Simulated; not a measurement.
# Cd4N4H4F4, r2SCAN: a self-consistent calculation at fixed positions

Program: an electronic-structure code (development build), plane waves with its own PAW datasets. The cell is a known structure type with other elements put in, at an estimated volume. It was generated, and needn't be a real material.

## Input

Lengths are in Å, energies in eV and positions fractional. Keys for the starting density, mixing and convergence are left out.

```yaml
crystal:
  lattice:
    - [11.159065, 0.0, 0.0]
    - [0.0, 3.395834, 0.0]
    - [0.0, 0.0, 5.145848]
  atoms:
    - { symbol: Cd, position: [0.13816, 0.75, 0.5313] }
    - { symbol: Cd, position: [0.36184, 0.25, 0.0313] }
    - { symbol: Cd, position: [0.63816, 0.75, 0.9687] }
    - { symbol: Cd, position: [0.86184, 0.25, 0.4687] }
    - { symbol: "N", position: [0.449, 0.75, 0.787] }
    - { symbol: "N", position: [0.051, 0.25, 0.287] }
    - { symbol: "N", position: [0.949, 0.75, 0.713] }
    - { symbol: "N", position: [0.551, 0.25, 0.213] }
    - { symbol: H, position: [0.9394, 0.75, 0.9029] }
    - { symbol: H, position: [0.5606, 0.25, 0.4029] }
    - { symbol: H, position: [0.4394, 0.75, 0.5971] }
    - { symbol: H, position: [0.0606, 0.25, 0.0971] }
    - { symbol: F, position: [0.204, 0.25, 0.774] }
    - { symbol: F, position: [0.296, 0.75, 0.274] }
    - { symbol: F, position: [0.704, 0.25, 0.726] }
    - { symbol: F, position: [0.796, 0.75, 0.226] }
kpoints:
  mp_grid: { grid: [2, 5, 4], shift: [0.0, 0.5, 0.5] }
magnetization:
  spin_polarized: false
scf:
  occupations: { method: fermi_dirac }
  lower_state_search: "off"
hamiltonian:
  pseudopotentials: { kind: paw }
  xc: r2scan
basis:
  ecutwfc: 500
```

## Result

- Free energy: -37910.1826 eV per cell, -2369.3864 eV per atom (its zero depends on the PAW datasets)
- Energy extrapolated to zero smearing: -37910.0028 eV per cell
- Valence electrons: 132
- k-points at the start of the run: 12
- Spin: not polarised

Electrons near each atom are the smooth valence density's integral over a sphere (radii in Å: Cd 1.40, N 1.02, H 0.66, F 0.96). The spheres may overlap, only waves up to 11 Å⁻¹ are summed, and the values aren't ionic charges.

| Atom | Electrons |
|---|---|
| Cd 1 | 18.71 |
| Cd 2 | 18.71 |
| Cd 3 | 18.71 |
| Cd 4 | 18.71 |
| N 5 | 4.88 |
| N 6 | 4.88 |
| N 7 | 4.88 |
| N 8 | 4.88 |
| H 9 | 1.03 |
| H 10 | 1.03 |
| H 11 | 1.03 |
| H 12 | 1.03 |
| F 13 | 6.73 |
| F 14 | 6.73 |
| F 15 | 6.73 |
| F 16 | 6.73 |

Long-wave Fourier components of the smooth valence density, as its integral over the cell times exp(-iG·r), in electrons:

| h k l | d, Å | Re | Im |
|---|---|---|---|
| 2 0 0 | 5.580 | -16.5 | 0.00 |
| 1 0 1 | 4.673 | -42.5 | 0.00 |
| 1 0 -1 | 4.673 | -42.5 | 0.00 |
| 2 0 1 | 3.783 | 14.4 | 0.00 |
| 2 0 -1 | 3.783 | -14.4 | 0.00 |
| 3 0 1 | 3.015 | 41.7 | 0.00 |
| 3 0 -1 | 3.015 | 41.7 | 0.00 |
| 2 1 0 | 2.901 | 30.6 | 0.00 |
| 2 -1 0 | 2.901 | -30.6 | 0.00 |
| 0 1 1 | 2.834 | -2.95 | 0.00 |
| 0 1 -1 | 2.834 | 2.95 | 0.00 |
| 4 0 0 | 2.790 | -36.3 | 0.00 |
| 1 1 1 | 2.747 | -40.6 | 0.00 |
| 1 1 -1 | 2.747 | -40.6 | 0.00 |

This state isn't known to be the ground state.
